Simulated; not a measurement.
# Ge2BLi4, r2SCAN: a self-consistent calculation at fixed positions

Program: an electronic-structure code (development build), plane waves with its own PAW datasets. The cell matches entry 2020535 of the Crystallography Open Database, at 1.023 times its volume per atom.

## Input

Lengths are in Å, energies in eV and positions fractional. Keys for the starting density, mixing and convergence are left out.

```yaml
crystal:
  lattice:
    - [4.493748, 0.0, 0.0]
    - [-2.246874, 3.891706, 0.0]
    - [-2.246874, 1.297235, 6.152363]
  atoms:
    - { symbol: Ge, position: [0.40695, 0.59305, 0.22085] }
    - { symbol: Ge, position: [0.26645, 0.73355, 0.79935] }
    - { symbol: B, position: [0.1244, 0.8756, 0.3732] }
    - { symbol: Li, position: [0.836, 0.164, 0.508] }
    - { symbol: Li, position: [0.7006, 0.2994, 0.1018] }
    - { symbol: Li, position: [0.9967, 0.0033, 0.9901] }
    - { symbol: Li, position: [0.541, 0.459, 0.623] }
kpoints:
  mp_grid: { grid: [5, 5, 3], shift: [0.5, 0.5, 0.0] }
magnetization:
  spin_polarized: false
scf:
  occupations: { method: fermi_dirac, width: 0.0248 }
  lower_state_search: "off"
hamiltonian:
  pseudopotentials: { kind: paw }
  xc: r2scan
basis:
  ecutwfc: 500
```

## Result

- Free energy: -9581.7603 eV per cell, -1368.8229 eV per atom (its zero depends on the PAW datasets)
- Energy extrapolated to zero smearing: -9581.7564 eV per cell
- Valence electrons: 43
- k-points at the start of the run: 24
- Spin: not polarised

Electrons near each atom are the smooth valence density's integral over a sphere (radii in Å: Ge 1.40, B 1.15, Li 1.40). The spheres may overlap, only waves up to 11 Å⁻¹ are summed, and the values aren't ionic charges.

| Atom | Electrons |
|---|---|
| Ge 1 | 12.86 |
| Ge 2 | 12.85 |
| B 3 | 2.21 |
| Li 4 | 2.59 |
| Li 5 | 2.69 |
| Li 6 | 2.75 |
| Li 7 | 2.71 |

Long-wave Fourier components of the smooth valence density, as its integral over the cell times exp(-iG·r), in electrons:

| h k l | d, Å | Re | Im |
|---|---|---|---|
| 0 0 1 | 6.152 | 4.66 | -1.52 |
| 0 1 0 | 3.808 | -8.42 | 13.9 |
| 1 0 0 | 3.808 | -8.42 | -13.9 |
| 1 -1 -1 | 3.808 | -8.43 | 13.9 |
| 0 1 1 | 3.586 | -5.02 | 9.94 |
| 1 0 -1 | 3.586 | -5.02 | -9.94 |
| 1 -1 0 | 3.586 | -5.01 | 9.93 |
| 0 0 2 | 3.076 | -13.0 | 0.05 |
| 0 1 -1 | 2.975 | 3.21 | -1.82 |
| 1 0 1 | 2.975 | 3.21 | 1.82 |
| 1 -1 -2 | 2.975 | 3.18 | -1.84 |
| 0 1 2 | 2.678 | 3.87 | -8.76 |
| 1 0 -2 | 2.678 | 3.87 | 8.76 |
| 1 -1 1 | 2.678 | 3.88 | -8.73 |

This state isn't known to be the ground state.
